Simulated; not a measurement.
# InAg2Tb, a composed functional +U: a self-consistent calculation at fixed positions

Program: an electronic-structure code (development build), plane waves with its own PAW datasets. The cell matches entry 1509652 of the Crystallography Open Database, at 1.042 times its volume per atom.

## Input

Lengths are in Å, energies in eV and positions fractional. Keys for the starting density, mixing and convergence are left out.

```yaml
crystal:
  lattice:
    - [0.0, 3.515013, 3.515013]
    - [3.515013, 0.0, 3.515013]
    - [3.515013, 3.515013, 0.0]
  atoms:
    - { symbol: In, position: [0.0, 0.0, 0.0] }
    - { symbol: Ag, position: [0.25, 0.25, 0.25] }
    - { symbol: Ag, position: [0.75, 0.75, 0.75] }
    - { symbol: Tb, position: [0.5, 0.5, 0.5] }
kpoints:
  mp_grid: { grid: [5, 5, 5], shift: [0.0, 0.0, 0.0] }
magnetization:
  spin_polarized: false
scf:
  occupations: { method: gaussian, width: 0.0686 }
hamiltonian:
  pseudopotentials: { kind: paw }
  xc:
    exchange: { pbe: { weight: 1.0, kappa: 0.694, mu: 0.124 } }
    correlation: lda
  hubbard:
    projectors: all-electron-ortho-atomic
    sites: [{ species: In, l: d, u_eff: 5.59 }]
basis:
  ecutwfc: 420
```

## Result

- Free energy: -30598.5890 eV per cell, -7649.6472 eV per atom (its zero depends on the PAW datasets)
- Energy extrapolated to zero smearing: -30598.5621 eV per cell
- Valence electrons: 70
- k-points at the start of the run: 63 (the crystal's symmetry wasn't imposed)
- Spin: not polarised

Electrons near each atom are the smooth valence density's integral over a sphere (radii in Å: In 1.40, Ag 1.40, Tb 1.40). The spheres may overlap, only waves up to 11 Å⁻¹ are summed, and the values aren't ionic charges.

| Atom | Electrons |
|---|---|
| In 1 | 11.48 |
| Ag 2 | 18.12 |
| Ag 3 | 18.12 |
| Tb 4 | 16.90 |

Eigenvalues of the Hubbard occupation matrices (for one spin):

- In 1 4d: 1.00 1.00 1.00 1.00 1.00

Long-wave Fourier components of the smooth valence density, as its integral over the cell times exp(-iG·r), in electrons:

| h k l | d, Å | Re | Im |
|---|---|---|---|
| 0 0 1 | 4.059 | -4.65 | 0.00 |
| 0 1 0 | 4.059 | -4.65 | 0.00 |
| 1 0 0 | 4.059 | -4.65 | 0.00 |
| 1 1 1 | 4.059 | -4.65 | 0.00 |
| 0 1 1 | 3.515 | -6.44 | 0.00 |
| 1 0 1 | 3.515 | -6.44 | 0.00 |
| 1 1 0 | 3.515 | -6.44 | 0.00 |
| 1 2 1 | 2.486 | 37.7 | 0.00 |
| 2 1 1 | 2.486 | 37.7 | 0.00 |
| 0 1 -1 | 2.486 | 37.7 | 0.00 |
| 1 0 -1 | 2.486 | 37.7 | 0.00 |
| 1 1 2 | 2.486 | 37.7 | 0.00 |
| 1 -1 0 | 2.486 | 37.7 | 0.00 |
| 0 1 2 | 2.120 | -3.25 | 0.00 |

This state isn't known to be the ground state.
